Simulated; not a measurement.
# Li8Si4O12, r2SCAN: a self-consistent calculation at fixed positions

Program: an electronic-structure code (development build), plane waves with its own PAW datasets. The cell is a slab in vacuum. It was generated, and needn't be a real material.

## Input

Lengths are in Å, energies in eV and positions fractional. Keys for the starting density, mixing and convergence are left out.

```yaml
crystal:
  lattice:
    - [5.276338, 0.0, 0.0]
    - [2.667127, 4.500602, 0.0]
    - [0.0, 0.0, 21.08048]
  atoms:
    - { symbol: Li, position: [0.174154, 0.357118, 0.033684] }
    - { symbol: Li, position: [0.180326, 0.307139, 0.244752] }
    - { symbol: Li, position: [0.820178, 0.652762, 0.13907] }
    - { symbol: Li, position: [0.875678, 0.606991, 0.354334] }
    - { symbol: Li, position: [0.546088, 0.636474, 0.03699] }
    - { symbol: Li, position: [0.507648, 0.670174, 0.242276] }
    - { symbol: Li, position: [0.433099, 0.338113, 0.144657] }
    - { symbol: Li, position: [0.456558, 0.349396, 0.354929] }
    - { symbol: Si, position: [0.191609, 0.966938, 0.151935] }
    - { symbol: Si, position: [0.19309, 0.991708, 0.364481] }
    - { symbol: Si, position: [0.846117, 0.960205, 0.043574] }
    - { symbol: Si, position: [0.791909, 0.986417, 0.251393] }
    - { symbol: O, position: [0.192737, 0.279414, 0.159338] }
    - { symbol: O, position: [0.165807, 0.316228, 0.376938] }
    - { symbol: O, position: [0.824817, 0.709129, 0.050353] }
    - { symbol: O, position: [0.837144, 0.660309, 0.274587] }
    - { symbol: O, position: [0.472699, 0.692328, 0.167213] }
    - { symbol: O, position: [0.469228, 0.670098, 0.374621] }
    - { symbol: O, position: [0.556608, 0.256158, 0.053552] }
    - { symbol: O, position: [0.522524, 0.284574, 0.26663] }
    - { symbol: O, position: [0.145528, 0.944632, 0.06997] }
    - { symbol: O, position: [0.120494, 0.014524, 0.287543] }
    - { symbol: O, position: [0.849333, 0.985996, 0.169362] }
    - { symbol: O, position: [0.888936, 0.965334, 0.383571] }
kpoints:
  mp_grid: { grid: [4, 4, 1], shift: [0.0, 0.5, 0.0] }
magnetization:
  spin_polarized: false
scf:
  occupations: { method: fermi_dirac }
  lower_state_search: "off"
hamiltonian:
  pseudopotentials: { kind: paw }
  xc: r2scan
basis:
  ecutwfc: 500
```

## Result

- Free energy: -11039.9708 eV per cell, -459.9988 eV per atom (its zero depends on the PAW datasets)
- Energy extrapolated to zero smearing: -11039.8103 eV per cell
- Valence electrons: 112
- k-points at the start of the run: 8
- Spin: not polarised

Electrons near each atom are the smooth valence density's integral over a sphere (radii in Å: Li 1.40, Si 1.40, O 0.95). The spheres may overlap, only waves up to 11 Å⁻¹ are summed, and the values aren't ionic charges.

| Atom | Electrons |
|---|---|
| Li 1 | 3.40 |
| Li 2 | 4.51 |
| Li 3 | 4.07 |
| Li 4 | 5.30 |
| Li 5 | 3.75 |
| Li 6 | 4.85 |
| Li 7 | 5.17 |
| Li 8 | 4.64 |
| Si 9 | 6.96 |
| Si 10 | 6.88 |
| Si 11 | 7.95 |
| Si 12 | 6.29 |
| O 13 | 5.95 |
| O 14 | 5.87 |
| O 15 | 6.13 |
| O 16 | 5.85 |
| O 17 | 6.05 |
| O 18 | 5.82 |
| O 19 | 5.93 |
| O 20 | 5.96 |
| O 21 | 5.96 |
| O 22 | 5.86 |
| O 23 | 5.88 |
| O 24 | 5.63 |

Long-wave Fourier components of the smooth valence density, as its integral over the cell times exp(-iG·r), in electrons:

| h k l | d, Å | Re | Im |
|---|---|---|---|
| 0 0 1 | 21.081 | 19.1 | -79.4 |
| 0 0 2 | 10.540 | -16.6 | -8.11 |
| 0 0 3 | 7.027 | 15.5 | -17.7 |
| 0 0 4 | 5.270 | -12.1 | -15.4 |
| 1 1 0 | 4.565 | -0.17 | 3.17 |
| 1 0 0 | 4.539 | 2.20 | -0.99 |
| 0 1 0 | 4.501 | 5.04 | 2.05 |
| 1 1 1 | 4.461 | -0.56 | 3.83 |
| 1 1 -1 | 4.461 | -1.69 | 3.51 |
| 1 0 1 | 4.437 | -4.16 | 2.35 |
| 1 0 -1 | 4.437 | 0.01 | 4.77 |
| 0 1 1 | 4.401 | 2.75 | -1.93 |
| 0 1 -1 | 4.401 | 1.75 | 5.02 |
| 0 0 5 | 4.216 | 8.03 | -1.35 |

This state isn't known to be the ground state.
